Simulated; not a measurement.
# N4Li4H8, a composed functional: a self-consistent calculation at fixed positions

Program: an electronic-structure code (development build), plane waves with its own PAW datasets. The cell is a slab in vacuum. It was generated, and needn't be a real material.

## Input

Lengths are in Å, energies in eV and positions fractional. Keys for the starting density, mixing and convergence are left out.

```yaml
crystal:
  lattice:
    - [4.959257, 0.0, 0.0]
    - [0.047474, -4.97796, 0.0]
    - [0.0, 0.0, 21.2355261]
  atoms:
    - { symbol: "N", position: [0.632594, 0.926294, 0.50819155] }
    - { symbol: "N", position: [0.603506, 0.387474, 0.40390689] }
    - { symbol: "N", position: [0.100289, 0.399448, 0.51489064] }
    - { symbol: "N", position: [0.08174, 0.939866, 0.40291002] }
    - { symbol: Li, position: [0.838039, 0.666057, 0.45420639] }
    - { symbol: Li, position: [0.353436, 0.164114, 0.46042663] }
    - { symbol: H, position: [0.472472, 0.795208, 0.51164633] }
    - { symbol: H, position: [0.463276, 0.554674, 0.40027264] }
    - { symbol: H, position: [0.24324, 0.549057, 0.51275659] }
    - { symbol: H, position: [0.214002, 0.76851, 0.40059894] }
    - { symbol: H, position: [0.642735, 0.999312, 0.55818432] }
    - { symbol: H, position: [0.184503, 0.890403, 0.59972737] }
    - { symbol: H, position: [0.10087, 0.343956, 0.55367067] }
    - { symbol: H, position: [0.553911, 0.454115, 0.59461902] }
    - { symbol: Li, position: [0.858882, 0.159009, 0.45889054] }
    - { symbol: Li, position: [0.864568, 0.658113, 0.57107837] }
kpoints:
  mp_grid: { grid: [4, 4, 1], shift: [0.5, 0.0, 0.0] }
magnetization:
  spin_polarized: false
scf:
  occupations: { method: fermi_dirac }
  lower_state_search: "off"
hamiltonian:
  pseudopotentials: { kind: paw }
  xc: { exchange: { pbe: 0.32, rpbe: 0.68 }, correlation: lda }
efield:
  axis: 3
  dipole_correction: true
basis:
  ecutwfc: 420
```

## Result

- Free energy: -2526.2188 eV per cell, -157.8887 eV per atom (its zero depends on the PAW datasets)
- Energy extrapolated to zero smearing: -2526.0033 eV per cell
- Valence electrons: 40
- k-points at the start of the run: 8
- Spin: not polarised

Electrons near each atom are the smooth valence density's integral over a sphere (radii in Å: N 1.02, Li 1.40, H 0.66). The spheres may overlap, only waves up to 11 Å⁻¹ are summed, and the values aren't ionic charges.

| Atom | Electrons |
|---|---|
| N 1 | 5.19 |
| N 2 | 4.69 |
| N 3 | 5.43 |
| N 4 | 4.70 |
| Li 5 | 3.18 |
| Li 6 | 3.26 |
| H 7 | 0.96 |
| H 8 | 0.88 |
| H 9 | 0.96 |
| H 10 | 0.90 |
| H 11 | 0.81 |
| H 12 | 0.53 |
| H 13 | 1.31 |
| H 14 | 0.54 |
| Li 15 | 3.64 |
| Li 16 | 2.85 |

Long-wave Fourier components of the smooth valence density, as its integral over the cell times exp(-iG·r), in electrons:

| h k l | d, Å | Re | Im |
|---|---|---|---|
| 0 0 1 | 21.235 | -36.3 | -5.20 |
| 0 0 2 | 10.618 | 26.6 | 8.26 |
| 0 0 3 | 7.079 | -14.5 | -8.03 |
| 0 0 4 | 5.309 | 4.15 | 4.90 |
| 0 1 0 | 4.978 | 0.25 | -0.40 |
| 1 0 0 | 4.959 | 2.12 | 2.67 |
| 0 1 1 | 4.847 | -1.64 | -0.56 |
| 0 1 -1 | 4.847 | 1.04 | 1.59 |
| 1 0 1 | 4.829 | -1.95 | -2.39 |
| 1 0 -1 | 4.829 | -2.08 | -2.82 |
| 0 1 2 | 4.507 | 2.79 | 1.12 |
| 0 1 -2 | 4.507 | -1.90 | -2.77 |
| 1 0 2 | 4.493 | 1.53 | 1.95 |
| 1 0 -2 | 4.493 | 1.87 | 2.77 |

This state isn't known to be the ground state.
